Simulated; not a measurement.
# Cd4N6, LDA: a self-consistent calculation at fixed positions

Program: an electronic-structure code (development build), plane waves with its own PAW datasets. The cell is a known structure type with other elements put in, at an estimated volume. It was generated, and needn't be a real material.

## Input

Lengths are in Å, energies in eV and positions fractional. Keys for the starting density, mixing and convergence are left out.

```yaml
crystal:
  lattice:
    - [-3.933722, 0.0, 3.676262]
    - [3.933722, 0.0, 3.676262]
    - [0.0, 5.968927, 3.676262]
  atoms:
    - { symbol: Cd, position: [0.718, 0.282, 0.0] }
    - { symbol: Cd, position: [0.282, 0.718, 0.0] }
    - { symbol: Cd, position: [0.75, 0.25, 0.5] }
    - { symbol: Cd, position: [0.25, 0.75, 0.5] }
    - { symbol: "N", position: [0.1333, 0.1333, 0.147] }
    - { symbol: "N", position: [0.2803, 0.2803, 0.853] }
    - { symbol: "N", position: [0.8667, 0.8667, 0.853] }
    - { symbol: "N", position: [0.7197, 0.7197, 0.147] }
    - { symbol: "N", position: [0.8519, 0.8519, 0.2962] }
    - { symbol: "N", position: [0.1481, 0.1481, 0.7038] }
kpoints:
  mp_grid: { grid: [4, 4, 3], shift: [0.5, 0.5, 0.0] }
magnetization:
  spin_polarized: false
scf:
  occupations: { method: methfessel_paxton, width: 0.013 }
  lower_state_search: "off"
hamiltonian:
  pseudopotentials: { kind: paw }
  xc: lda
basis:
  ecutwfc: 420
```

## Result

- Free energy: -34696.8961 eV per cell, -3469.6896 eV per atom (its zero depends on the PAW datasets)
- Energy extrapolated to zero smearing: -34696.8961 eV per cell
- Valence electrons: 110
- k-points at the start of the run: 16
- Spin: not polarised

Electrons near each atom are the smooth valence density's integral over a sphere (radii in Å: Cd 1.40, N 1.02). The spheres may overlap, only waves up to 11 Å⁻¹ are summed, and the values aren't ionic charges.

| Atom | Electrons |
|---|---|
| Cd 1 | 18.50 |
| Cd 2 | 18.50 |
| Cd 3 | 18.47 |
| Cd 4 | 18.47 |
| N 5 | 4.44 |
| N 6 | 4.44 |
| N 7 | 4.44 |
| N 8 | 4.44 |
| N 9 | 4.43 |
| N 10 | 4.43 |

Long-wave Fourier components of the smooth valence density, as its integral over the cell times exp(-iG·r), in electrons:

| h k l | d, Å | Re | Im |
|---|---|---|---|
| 0 0 1 | 5.969 | 8.19 | 0.00 |
| 1 0 0 | 4.899 | 2.29 | 0.00 |
| 1 0 1 | 4.899 | 2.29 | 0.00 |
| 0 1 0 | 4.899 | 2.29 | 0.00 |
| 0 1 1 | 4.899 | 2.29 | 0.00 |
| 1 -1 0 | 3.934 | -36.5 | 0.00 |
| 1 1 1 | 3.676 | -5.41 | 0.00 |
| 1 -1 1 | 3.285 | 8.50 | 0.00 |
| 1 -1 -1 | 3.285 | 8.50 | 0.00 |
| 0 1 2 | 3.197 | -11.4 | 0.00 |
| 0 1 -1 | 3.197 | -11.4 | 0.00 |
| 1 0 2 | 3.197 | -11.4 | 0.00 |
| 1 0 -1 | 3.197 | -11.4 | 0.00 |
| 1 1 0 | 3.130 | 46.2 | 0.00 |

This state isn't known to be the ground state.
